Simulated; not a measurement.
# B4F8, r2SCAN: a self-consistent calculation at fixed positions

Program: an electronic-structure code (development build), plane waves with its own PAW datasets. The cell is a slab in vacuum. It was generated, and needn't be a real material.

## Input

Lengths are in Å, energies in eV and positions fractional. Keys for the starting density, mixing and convergence are left out.

```yaml
crystal:
  lattice:
    - [4.952499, 0.0, 0.0]
    - [-1.066098, 5.401127, 0.0]
    - [0.0, 0.0, 13.845914]
  atoms:
    - { symbol: B, position: [0.503147, 0.612599, 0.274649] }
    - { symbol: B, position: [0.019661, 0.854692, 0.034005] }
    - { symbol: B, position: [0.511587, 0.366037, 0.200584] }
    - { symbol: B, position: [0.97917, 0.115329, 0.459189] }
    - { symbol: F, position: [0.686522, 0.705904, 0.34318] }
    - { symbol: F, position: [0.806098, 0.785464, 0.100944] }
    - { symbol: F, position: [0.3176, 0.242472, 0.149029] }
    - { symbol: F, position: [0.212191, 0.230992, 0.381835] }
    - { symbol: F, position: [0.300486, 0.760089, 0.252181] }
    - { symbol: F, position: [0.203034, 0.7463, 0.022718] }
    - { symbol: F, position: [0.686934, 0.236588, 0.220002] }
    - { symbol: F, position: [0.769345, 0.226818, 0.467091] }
kpoints:
  mp_grid: { grid: [4, 4, 1], shift: [0.0, 0.0, 0.0] }
magnetization:
  spin_polarized: false
scf:
  occupations: { method: methfessel_paxton, width: 0.017 }
  lower_state_search: "off"
hamiltonian:
  pseudopotentials: { kind: paw }
  xc: r2scan
basis:
  ecutwfc: 500
```

## Result

- Free energy: -7103.0686 eV per cell, -591.9224 eV per atom (its zero depends on the PAW datasets)
- Energy extrapolated to zero smearing: -7103.0690 eV per cell
- Valence electrons: 68
- k-points at the start of the run: 10
- Spin: not polarised

Electrons near each atom are the smooth valence density's integral over a sphere (radii in Å: B 1.15, F 0.96). The spheres may overlap, only waves up to 11 Å⁻¹ are summed, and the values aren't ionic charges.

| Atom | Electrons |
|---|---|
| B 1 | 4.43 |
| B 2 | 5.25 |
| B 3 | 5.91 |
| B 4 | 3.71 |
| F 5 | 6.83 |
| F 6 | 6.78 |
| F 7 | 6.90 |
| F 8 | 6.67 |
| F 9 | 6.78 |
| F 10 | 6.94 |
| F 11 | 6.93 |
| F 12 | 6.83 |

Long-wave Fourier components of the smooth valence density, as its integral over the cell times exp(-iG·r), in electrons:

| h k l | d, Å | Re | Im |
|---|---|---|---|
| 0 0 1 | 13.846 | 2.39 | -43.2 |
| 0 0 2 | 6.923 | -2.57 | -1.87 |
| 0 1 0 | 5.401 | 2.38 | -0.28 |
| 0 1 1 | 5.032 | -0.70 | 16.8 |
| 0 1 -1 | 5.032 | 1.41 | 14.8 |
| 1 0 0 | 4.859 | -3.38 | 0.00 |
| 0 0 3 | 4.615 | -1.09 | -8.20 |
| 1 0 1 | 4.585 | 0.66 | 0.02 |
| 1 0 -1 | 4.585 | 1.01 | -17.2 |
| 0 1 2 | 4.258 | 7.64 | -0.78 |
| 0 1 -2 | 4.258 | 3.09 | 2.61 |
| 1 -1 0 | 4.020 | 4.46 | -2.97 |
| 1 0 2 | 3.977 | 13.6 | 1.92 |
| 1 0 -2 | 3.977 | 15.7 | 0.18 |

This state isn't known to be the ground state.
